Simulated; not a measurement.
# PdPO4, PBE +U with spin-orbit coupling: a self-consistent calculation at fixed positions

Program: an electronic-structure code (development build), plane waves with its own PAW datasets. The cell is a known structure type with other elements put in, at an estimated volume. It was generated, and needn't be a real material.

## Input

Lengths are in Å, energies in eV and positions fractional. Keys for the starting density, mixing and convergence are left out.

```yaml
crystal:
  lattice:
    - [-2.396844, 2.396844, 3.261685]
    - [2.396844, -2.396844, 3.261685]
    - [2.396844, 2.396844, -3.261685]
  atoms:
    - { symbol: Pd, position: [0.0, 0.0, 0.0], spin: 1, spin_axis: [-0.50953, 0.50953, 0.69337] }
    - { symbol: P, position: [0.25, 0.75, 0.5] }
    - { symbol: O, position: [0.368, 0.3899, 0.4979] }
    - { symbol: O, position: [0.6101, 0.108, 0.9781] }
    - { symbol: O, position: [0.892, 0.8701, 0.5021] }
    - { symbol: O, position: [0.1299, 0.632, 0.0219] }
kpoints:
  mp_grid: { grid: [5, 5, 5], shift: [0.0, 0.0, 0.0] }
magnetization:
  noncollinear: true
  spin_orbit: true
scf:
  occupations: { method: fermi_dirac, width: 0.1189 }
hamiltonian:
  pseudopotentials: { kind: paw_fr }
  xc: pbe
  hubbard:
    projectors: all-electron-ortho-atomic
    sites: [{ species: Pd, l: d, u: 3.32, j: 0.59 }]
basis:
  ecutwfc: 420
```

## Result

- Free energy: -9991.2265 eV per cell, -1665.2044 eV per atom (its zero depends on the PAW datasets)
- Energy extrapolated to zero smearing: -9991.1922 eV per cell
- Valence electrons: 47
- k-points at the start of the run: 125
- Spin: spinor wavefunctions
- Total spin moment of the cell: about (0.0, 0.0, 0.0) μB

Electrons near each atom are the smooth valence density's integral over a sphere (radii in Å: Pd 1.40, P 1.39, O 0.95). The spheres may overlap, only waves up to 11 Å⁻¹ are summed, and the values aren't ionic charges. The spin moments are the program's own, under a smooth weight round each atom that overlaps its neighbours', so an atom can show some of a neighbour's spin and they needn't add up to the total.

| Atom | Electrons | Spin moment (x, y, z), μB |
|---|---|---|
| Pd 1 | 18.16 | -0.01, 0.00, 0.01 |
| P 2 | 5.81 | 0.00, 0.00, 0.00 |
| O 3 | 5.63 | -0.02, -0.07, 0.01 |
| O 4 | 5.63 | 0.01, 0.07, 0.00 |
| O 5 | 5.63 | -0.02, -0.07, 0.00 |
| O 6 | 5.63 | 0.01, 0.07, 0.01 |

Eigenvalues of the Hubbard occupation matrices (spin and orbital together):

- Pd 1 4d: 0.45 0.57 0.58 0.94 0.96 0.97 0.98 0.98 0.98 0.98

Long-wave Fourier components of the smooth valence density, as its integral over the cell times exp(-iG·r), in electrons:

| h k l | d, Å | Re | Im |
|---|---|---|---|
| 0 1 0 | 3.863 | 13.4 | 3.29 |
| 0 1 -1 | 3.863 | 13.4 | -3.29 |
| 1 0 0 | 3.863 | 13.4 | -3.29 |
| 1 0 -1 | 3.863 | 13.4 | 3.29 |
| 0 0 1 | 3.390 | 10.6 | 0.00 |
| 1 -1 0 | 3.390 | 10.6 | 0.00 |
| 1 1 -1 | 3.262 | 9.13 | 0.00 |
| 1 -1 1 | 2.397 | -4.34 | 0.00 |
| 1 -1 -1 | 2.397 | -4.34 | 0.00 |
| 0 2 -1 | 2.350 | 9.91 | -14.3 |
| 1 1 0 | 2.350 | 9.91 | 14.3 |
| 1 1 -2 | 2.350 | 9.91 | 14.3 |
| 2 0 -1 | 2.350 | 9.91 | -14.3 |
| 0 1 1 | 2.037 | 8.90 | 0.43 |

This state isn't known to be the ground state.
